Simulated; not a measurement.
# LaO6Ba2Ru, r2SCAN: a self-consistent calculation at fixed positions

Program: an electronic-structure code (development build), plane waves with its own PAW datasets. The cell is strained, with displaced atoms. It was generated, and needn't be a real material.

## Input

Lengths are in Å, energies in eV and positions fractional. Keys for the starting density, mixing and convergence are left out.

```yaml
crystal:
  lattice:
    - [2.889535, 3.135016, 4.417815]
    - [2.878051, -3.030246, 4.368696]
    - [6.079283, 0.01461, -0.185183]
  atoms:
    - { symbol: La, position: [0.502662, 0.504598, 0.996388] }
    - { symbol: O, position: [0.204339, 0.75148, 0.291466] }
    - { symbol: O, position: [0.795925, 0.256212, 0.703556] }
    - { symbol: O, position: [0.803529, 0.246459, 0.234241] }
    - { symbol: O, position: [0.196114, 0.756747, 0.762784] }
    - { symbol: Ba, position: [0.752468, 0.742256, 0.253688] }
    - { symbol: Ba, position: [0.238178, 0.260145, 0.741901] }
    - { symbol: Ru, position: [0.996235, 0.001689, 0.493958] }
    - { symbol: O, position: [0.263796, 0.184481, 0.276547] }
    - { symbol: O, position: [0.743933, 0.802778, 0.72329] }
kpoints:
  mp_grid: { grid: [4, 4, 4], shift: [0.5, 0.5, 0.0] }
magnetization:
  spin_polarized: false
scf:
  occupations: { method: fermi_dirac }
  lower_state_search: "off"
hamiltonian:
  pseudopotentials: { kind: paw }
  xc: r2scan
basis:
  ecutwfc: 500
```

## Result

- Free energy: -27505.2479 eV per cell, -2750.5248 eV per atom (its zero depends on the PAW datasets)
- Energy extrapolated to zero smearing: -27505.1063 eV per cell
- Valence electrons: 83
- k-points at the start of the run: 32
- Spin: not polarised

Electrons near each atom are the smooth valence density's integral over a sphere (radii in Å: La 1.40, O 0.95, Ba 1.40, Ru 1.40). The spheres may overlap, only waves up to 11 Å⁻¹ are summed, and the values aren't ionic charges.

| Atom | Electrons |
|---|---|
| La 1 | 8.33 |
| O 2 | 5.67 |
| O 3 | 5.66 |
| O 4 | 5.67 |
| O 5 | 5.64 |
| Ba 6 | 7.31 |
| Ba 7 | 7.31 |
| Ru 8 | 15.44 |
| O 9 | 5.62 |
| O 10 | 5.63 |

Long-wave Fourier components of the smooth valence density, as the integral over the cell of the density times exp(-iG·r), in electrons:

| h k l | d, Å | Re | Im |
|---|---|---|---|
| 0 0 1 | 5.184 | -9.94 | -0.34 |
| 1 0 0 | 5.122 | 12.3 | 0.45 |
| 0 1 0 | 5.035 | 9.05 | 0.25 |
| 1 1 1 | 4.879 | -8.82 | -0.78 |
| 1 1 0 | 4.479 | 17.5 | -0.92 |
| 1 0 1 | 4.336 | -18.0 | -0.09 |
| 0 1 1 | 4.314 | -18.0 | -0.72 |
| 1 0 -1 | 3.203 | -13.2 | -0.10 |
| 0 1 -1 | 3.169 | -13.2 | 1.37 |
| 1 -1 0 | 3.082 | 11.7 | -0.20 |
| 2 1 1 | 3.064 | -12.4 | -0.97 |
| 1 1 2 | 3.035 | 11.7 | 1.19 |
| 1 2 1 | 3.019 | -12.3 | -0.13 |
| 1 1 -1 | 2.751 | -2.35 | 0.17 |

This state isn't known to be the ground state.
